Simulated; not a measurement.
# Nd2Cu6I5, PBE: a self-consistent calculation at fixed positions

Program: an electronic-structure code (development build), plane waves with its own PAW datasets. The cell is a known structure type with other elements put in, then strained and with its atoms displaced. It was generated, and needn't be a real material.

## Input

Lengths are in Å, energies in eV and positions fractional. Keys for the starting density, mixing and convergence are left out.

```yaml
crystal:
  lattice:
    - [0.108519, 4.801855, -0.015685]
    - [4.781583, 0.108519, 0.02229]
    - [2.378309, 2.502153, -14.289374]
  atoms:
    - { symbol: Nd, position: [0.313193, 0.440134, 0.278479] }
    - { symbol: Nd, position: [0.649789, 0.742603, 0.695496] }
    - { symbol: Cu, position: [0.958586, 0.514218, 0.905406] }
    - { symbol: Cu, position: [0.620001, 0.061214, 0.879741] }
    - { symbol: Cu, position: [0.936615, 0.442014, 0.088005] }
    - { symbol: Cu, position: [0.473436, 0.998268, 0.106207] }
    - { symbol: Cu, position: [0.729761, 0.233426, 0.479425] }
    - { symbol: Cu, position: [0.232874, 0.784485, 0.49679] }
    - { symbol: I, position: [0.515699, 0.588217, 0.984421] }
    - { symbol: I, position: [0.084925, 0.098016, 0.78123] }
    - { symbol: I, position: [0.922561, 0.955067, 0.18519] }
    - { symbol: I, position: [0.140105, 0.206071, 0.595654] }
    - { symbol: I, position: [0.771759, 0.809937, 0.397294] }
kpoints:
  mp_grid: { grid: [4, 4, 2], shift: [0.0, 0.0, 0.5] }
magnetization:
  spin_polarized: false
scf:
  occupations: { method: fermi_dirac }
  lower_state_search: "off"
hamiltonian:
  pseudopotentials: { kind: paw }
  xc: pbe
basis:
  ecutwfc: 420
```

## Result

- Free energy: -91967.7804 eV per cell, -7074.4446 eV per atom (its zero depends on the PAW datasets)
- Energy extrapolated to zero smearing: -91967.0103 eV per cell
- Valence electrons: 227
- k-points at the start of the run: 16
- Spin: not polarised

Electrons near each atom are the smooth valence density's integral over a sphere (radii in Å: Nd 1.40, Cu 1.40, I 1.40). The spheres may overlap, only waves up to 11 Å⁻¹ are summed, and the values aren't ionic charges.

| Atom | Electrons |
|---|---|
| Nd 1 | 11.48 |
| Nd 2 | 11.53 |
| Cu 3 | 18.55 |
| Cu 4 | 18.50 |
| Cu 5 | 18.38 |
| Cu 6 | 18.34 |
| Cu 7 | 18.37 |
| Cu 8 | 18.32 |
| I 9 | 15.18 |
| I 10 | 15.24 |
| I 11 | 15.18 |
| I 12 | 15.17 |
| I 13 | 15.13 |

Long-wave Fourier components of the smooth valence density, as its integral over the cell times exp(-iG·r), in electrons:

| h k l | d, Å | Re | Im |
|---|---|---|---|
| 0 0 1 | 14.292 | 15.0 | 0.61 |
| 0 0 2 | 7.146 | 35.3 | 1.20 |
| 0 0 3 | 4.764 | -41.5 | -8.93 |
| 1 0 1 | 4.737 | -4.30 | 19.1 |
| 1 0 0 | 4.727 | 13.5 | 22.2 |
| 0 1 0 | 4.720 | 16.8 | -2.11 |
| 0 1 1 | 4.705 | -6.37 | 1.24 |
| 1 0 2 | 4.297 | -34.3 | 3.47 |
| 0 1 -1 | 4.287 | -27.5 | -7.25 |
| 1 0 -1 | 4.274 | -9.64 | 10.4 |
| 0 1 2 | 4.255 | -29.4 | -6.52 |
| 1 0 3 | 3.688 | -1.43 | 0.85 |
| 0 1 -2 | 3.683 | -11.7 | 12.7 |
| 1 0 -2 | 3.663 | 11.4 | 13.5 |

This state isn't known to be the ground state.
